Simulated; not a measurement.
# Ag2PKO4, PBE: a self-consistent calculation at fixed positions

Program: an electronic-structure code (development build), plane waves with its own PAW datasets. The cell is a known structure type with other elements put in, then strained and with its atoms displaced. It was generated, and needn't be a real material.

## Input

Lengths are in Å, energies in eV and positions fractional. Keys for the starting density, mixing and convergence are left out.

```yaml
crystal:
  lattice:
    - [-2.997344, 2.861504, 3.659082]
    - [2.823181, -2.867606, 3.518985]
    - [3.069472, 2.939733, -3.664169]
  atoms:
    - { symbol: Ag, position: [0.247786, 0.743259, 0.493975] }
    - { symbol: Ag, position: [0.756893, 0.256853, 0.501665] }
    - { symbol: P, position: [0.004672, 0.995538, 0.999324] }
    - { symbol: K, position: [0.506893, 0.508252, 0.006312] }
    - { symbol: O, position: [0.039806, 0.703483, 0.008163] }
    - { symbol: O, position: [0.301594, 0.302732, 0.337479] }
    - { symbol: O, position: [0.711338, 0.043096, 0.012222] }
    - { symbol: O, position: [0.972518, 0.973508, 0.67516] }
kpoints:
  mp_grid: { grid: [4, 4, 4], shift: [0.0, 0.0, 0.5] }
magnetization:
  spin_polarized: false
scf:
  occupations: { method: fermi_dirac }
  lower_state_search: "off"
hamiltonian:
  pseudopotentials: { kind: paw }
  xc: pbe
basis:
  ecutwfc: 420
```

## Result

- Free energy: -19745.1036 eV per cell, -2468.1380 eV per atom (its zero depends on the PAW datasets)
- Energy extrapolated to zero smearing: -19745.1031 eV per cell
- Valence electrons: 76
- k-points at the start of the run: 32
- Spin: not polarised

Electrons near each atom are the smooth valence density's integral over a sphere (radii in Å: Ag 1.40, P 1.39, K 1.40, O 0.95). The spheres may overlap, only waves up to 11 Å⁻¹ are summed, and the values aren't ionic charges.

| Atom | Electrons |
|---|---|
| Ag 1 | 17.94 |
| Ag 2 | 17.94 |
| P 3 | 7.37 |
| K 4 | 7.85 |
| O 5 | 5.76 |
| O 6 | 5.71 |
| O 7 | 5.68 |
| O 8 | 5.68 |

Long-wave Fourier components of the smooth valence density, as its integral over the cell times exp(-iG·r), in electrons:

| h k l | d, Å | Re | Im |
|---|---|---|---|
| 1 0 -1 | 4.663 | 3.29 | 0.05 |
| 0 1 -1 | 4.511 | 3.85 | 0.19 |
| 1 0 0 | 4.508 | 4.53 | -0.08 |
| 0 1 0 | 4.445 | 1.99 | -0.07 |
| 0 0 1 | 4.183 | -16.0 | -1.13 |
| 1 -1 0 | 4.081 | -16.1 | 0.49 |
| 1 1 -1 | 3.586 | -22.1 | 0.52 |
| 1 -1 -1 | 2.943 | 22.5 | -0.95 |
| 1 -1 1 | 2.900 | 22.5 | 0.22 |
| 1 1 -2 | 2.771 | 28.9 | 11.6 |
| 2 0 -1 | 2.739 | 28.7 | -13.7 |
| 1 1 0 | 2.676 | 29.3 | 11.3 |
| 0 2 -1 | 2.650 | 27.8 | -12.9 |
| 1 0 -2 | 2.523 | -6.91 | 8.44 |

This state isn't known to be the ground state.
